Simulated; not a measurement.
# Rh4S8, r2SCAN: a self-consistent calculation at fixed positions

Program: an electronic-structure code (development build), plane waves with its own PAW datasets. The cell is a known structure type with other elements put in, then strained and with its atoms displaced. It was generated, and needn't be a real material.

## Input

Lengths are in Å, energies in eV and positions fractional. Keys for the starting density, mixing and convergence are left out.

```yaml
crystal:
  lattice:
    - [5.741452, 0.032763, -0.066201]
    - [0.032763, 5.622155, 0.065919]
    - [-0.066201, 0.065919, 5.505909]
  atoms:
    - { symbol: Rh, position: [0.994952, 0.010617, 0.00755] }
    - { symbol: Rh, position: [0.486127, 0.969742, 0.517603] }
    - { symbol: Rh, position: [0.486972, 0.489354, 0.004999] }
    - { symbol: Rh, position: [0.016864, 0.498085, 0.505967] }
    - { symbol: S, position: [0.368452, 0.36363, 0.358355] }
    - { symbol: S, position: [0.126787, 0.634568, 0.90791] }
    - { symbol: S, position: [0.873956, 0.096992, 0.611304] }
    - { symbol: S, position: [0.622708, 0.849338, 0.133967] }
    - { symbol: S, position: [0.61206, 0.625095, 0.59818] }
    - { symbol: S, position: [0.914717, 0.361659, 0.109035] }
    - { symbol: S, position: [0.122643, 0.861765, 0.382435] }
    - { symbol: S, position: [0.397519, 0.088951, 0.898857] }
kpoints:
  mp_grid: { grid: [3, 3, 3], shift: [0.0, 0.5, 0.5] }
magnetization:
  spin_polarized: false
scf:
  occupations: { method: gaussian, width: 0.0293 }
  lower_state_search: "off"
hamiltonian:
  pseudopotentials: { kind: paw }
  xc: r2scan
basis:
  ecutwfc: 500
```

## Result

- Free energy: -32911.2681 eV per cell, -2742.6057 eV per atom (its zero depends on the PAW datasets)
- Energy extrapolated to zero smearing: -32911.2655 eV per cell
- Valence electrons: 116
- k-points at the start of the run: 14
- Spin: not polarised

Electrons near each atom are the smooth valence density's integral over a sphere (radii in Å: Rh 1.40, S 1.32). The spheres may overlap, only waves up to 11 Å⁻¹ are summed, and the values aren't ionic charges.

| Atom | Electrons |
|---|---|
| Rh 1 | 16.89 |
| Rh 2 | 16.92 |
| Rh 3 | 16.73 |
| Rh 4 | 16.59 |
| S 5 | 5.63 |
| S 6 | 5.62 |
| S 7 | 5.48 |
| S 8 | 5.57 |
| S 9 | 5.65 |
| S 10 | 5.68 |
| S 11 | 5.68 |
| S 12 | 5.57 |

Long-wave Fourier components of the smooth valence density, as its integral over the cell times exp(-iG·r), in electrons:

| h k l | d, Å | Re | Im |
|---|---|---|---|
| 1 0 0 | 5.740 | 0.11 | -4.45 |
| 0 1 0 | 5.621 | 0.74 | 2.53 |
| 0 0 1 | 5.504 | 0.65 | -1.14 |
| 1 1 0 | 4.040 | -0.03 | -0.79 |
| 1 0 -1 | 4.021 | 1.30 | 2.00 |
| 1 -1 0 | 3.992 | -0.07 | 5.71 |
| 0 1 1 | 3.980 | -0.72 | -2.45 |
| 1 0 1 | 3.926 | -0.49 | -0.65 |
| 0 1 -1 | 3.886 | 0.64 | -6.07 |
| 1 -1 -1 | 3.284 | 35.7 | 2.46 |
| 1 1 1 | 3.257 | 36.7 | 1.50 |
| 1 1 -1 | 3.256 | 35.7 | 4.32 |
| 1 -1 1 | 3.181 | 35.7 | -4.45 |
| 2 0 0 | 2.870 | 42.6 | 1.64 |

This state isn't known to be the ground state.
